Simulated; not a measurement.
# F12K2Nb2, PBE: a self-consistent calculation at fixed positions

Program: an electronic-structure code (development build), plane waves with its own PAW datasets. The cell is disordered. It was generated, and needn't be a real material.

## Input

Lengths are in Å, energies in eV and positions fractional. Keys for the starting density, mixing and convergence are left out.

```yaml
crystal:
  lattice:
    - [5.718903, 0.913605, 1.299692]
    - [0.887865, 7.116153, -1.046897]
    - [0.497112, 0.03114, 7.056093]
  atoms:
    - { symbol: F, position: [0.213462, 0.896259, 0.231034] }
    - { symbol: F, position: [0.050372, 0.730888, 0.366742] }
    - { symbol: F, position: [0.457019, 0.164017, 0.947775] }
    - { symbol: F, position: [0.981353, 0.955875, 0.569031] }
    - { symbol: F, position: [0.693192, 0.706724, 0.480801] }
    - { symbol: F, position: [0.801336, 0.563812, 0.854745] }
    - { symbol: F, position: [0.498511, 0.567445, 0.38504] }
    - { symbol: F, position: [0.501527, 0.976679, 0.610719] }
    - { symbol: F, position: [0.366156, 0.603025, 0.172408] }
    - { symbol: F, position: [0.817341, 0.531857, 0.111678] }
    - { symbol: F, position: [0.100817, 0.66342, 0.604947] }
    - { symbol: F, position: [0.326669, 0.837673, 0.449824] }
    - { symbol: K, position: [0.059979, 0.323357, 0.356045] }
    - { symbol: K, position: [0.724089, 0.951781, 0.180291] }
    - { symbol: Nb, position: [0.060425, 0.204222, 0.837351] }
    - { symbol: Nb, position: [0.362714, 0.734427, 0.838482] }
kpoints:
  mp_grid: { grid: [4, 3, 3], shift: [0.5, 0.5, 0.5] }
magnetization:
  spin_polarized: false
scf:
  occupations: { method: fermi_dirac }
  lower_state_search: "off"
hamiltonian:
  pseudopotentials: { kind: paw }
  xc: pbe
basis:
  ecutwfc: 420
```

## Result

- Free energy: -21851.6733 eV per cell, -1365.7296 eV per atom (its zero depends on the PAW datasets)
- Energy extrapolated to zero smearing: -21851.3069 eV per cell
- Valence electrons: 128
- k-points at the start of the run: 18
- Spin: not polarised

Electrons near each atom are the smooth valence density's integral over a sphere (radii in Å: F 0.96, K 1.40, Nb 1.40). The spheres may overlap, only waves up to 11 Å⁻¹ are summed, and the values aren't ionic charges.

| Atom | Electrons |
|---|---|
| F 1 | 6.57 |
| F 2 | 6.47 |
| F 3 | 6.57 |
| F 4 | 6.51 |
| F 5 | 6.50 |
| F 6 | 6.56 |
| F 7 | 6.47 |
| F 8 | 6.55 |
| F 9 | 6.51 |
| F 10 | 6.54 |
| F 11 | 6.52 |
| F 12 | 6.49 |
| K 13 | 7.80 |
| K 14 | 7.80 |
| Nb 15 | 10.59 |
| Nb 16 | 10.48 |

Long-wave Fourier components of the smooth valence density, as its integral over the cell times exp(-iG·r), in electrons:

| h k l | d, Å | Re | Im |
|---|---|---|---|
| 0 1 0 | 6.877 | 1.13 | 32.3 |
| 0 0 1 | 6.619 | -9.53 | -5.00 |
| 1 0 0 | 5.442 | 3.49 | -12.4 |
| 0 1 -1 | 5.379 | -14.7 | -26.3 |
| 1 0 1 | 5.113 | -4.85 | 6.51 |
| 1 1 0 | 5.036 | 2.39 | -19.6 |
| 1 1 1 | 4.330 | 1.28 | -11.6 |
| 0 1 1 | 4.328 | 2.80 | -13.2 |
| 1 -1 1 | 3.908 | 0.32 | -6.46 |
| 1 -1 0 | 3.769 | -7.11 | 1.44 |
| 1 1 -1 | 3.748 | -10.2 | 2.73 |
| 1 0 -1 | 3.653 | -6.61 | 3.91 |
| 0 2 0 | 3.438 | -3.50 | -13.5 |
| 1 2 0 | 3.383 | -3.03 | 29.0 |

This state isn't known to be the ground state.
